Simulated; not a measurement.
# SmNi2Sn2, r2SCAN: a self-consistent calculation at fixed positions

Program: an electronic-structure code (development build), plane waves with its own PAW datasets. The cell matches entry 1539398 of the Crystallography Open Database, at 1.040 times its volume per atom.

## Input

Lengths are in Å, energies in eV and positions fractional. Keys for the starting density, mixing and convergence are left out.

```yaml
crystal:
  lattice:
    - [-2.22400394, 2.22400394, 5.1104987]
    - [2.22400394, -2.22400394, 5.1104987]
    - [2.22400394, 2.22400394, -5.1104987]
  atoms:
    - { symbol: Sm, position: [0.0, 0.0, 0.0], spin: 5.0 }
    - { symbol: Ni, position: [0.75, 0.25, 0.5], spin: 2.0 }
    - { symbol: Ni, position: [0.25, 0.75, 0.5], spin: 2.0 }
    - { symbol: Sn, position: [0.375, 0.375, 0.0], spin: 0.0 }
    - { symbol: Sn, position: [0.625, 0.625, 0.0], spin: 0.0 }
kpoints:
  mp_grid: { grid: [5, 5, 6], shift: [0.5, 0.5, 0.0] }
magnetization:
  spin_polarized: true
scf:
  occupations: { method: cold, width: 0.0512 }
hamiltonian:
  pseudopotentials: { kind: paw }
  xc: r2scan
basis:
  ecutwfc: 500
```

## Result

- Free energy: -32027.8380 eV per cell, -6405.5676 eV per atom (its zero depends on the PAW datasets)
- Energy extrapolated to zero smearing: -32027.8378 eV per cell
- Valence electrons: 80
- k-points at the start of the run: 76 (the crystal's symmetry wasn't imposed)
- Spin: collinear
- Total spin moment of the cell: about 6.1 μB

Electrons near each atom are the smooth valence density's integral over a sphere (radii in Å: Sm 1.40, Ni 1.38, Sn 1.40). The spheres may overlap, only waves up to 11 Å⁻¹ are summed, and the values aren't ionic charges. The spin moments are the program's own, from other spheres that don't overlap.

| Atom | Electrons | Spin moment, μB |
|---|---|---|
| Sm 1 | 13.65 | 5.62 |
| Ni 2 | 17.63 | 0.17 |
| Ni 3 | 17.63 | 0.17 |
| Sn 4 | 12.56 | 0.00 |
| Sn 5 | 12.56 | 0.00 |

Long-wave Fourier components of the smooth valence density, as its integral over the cell times exp(-iG·r), in electrons:

| h k l | d, Å | Re | Im |
|---|---|---|---|
| 1 1 -1 | 5.111 | -20.0 | 0.00 |
| 0 1 0 | 4.079 | -3.34 | 0.00 |
| 0 1 -1 | 4.079 | -3.34 | 0.00 |
| 1 0 0 | 4.079 | -3.34 | 0.00 |
| 1 0 -1 | 4.079 | -3.34 | 0.00 |
| 1 -1 0 | 3.145 | -1.91 | 0.00 |
| 0 0 1 | 3.145 | -1.91 | 0.00 |
| 1 2 -2 | 2.705 | 18.3 | 0.00 |
| 1 2 -1 | 2.705 | 18.3 | 0.00 |
| 2 1 -2 | 2.705 | 18.3 | 0.00 |
| 2 1 -1 | 2.705 | 18.3 | 0.00 |
| 0 2 -1 | 2.679 | 33.5 | 0.00 |
| 1 1 0 | 2.679 | 33.5 | 0.00 |
| 1 1 -2 | 2.679 | 33.5 | 0.00 |

This state isn't known to be the ground state. An open f shell has many self-consistent states, and a run often ends in a higher one.
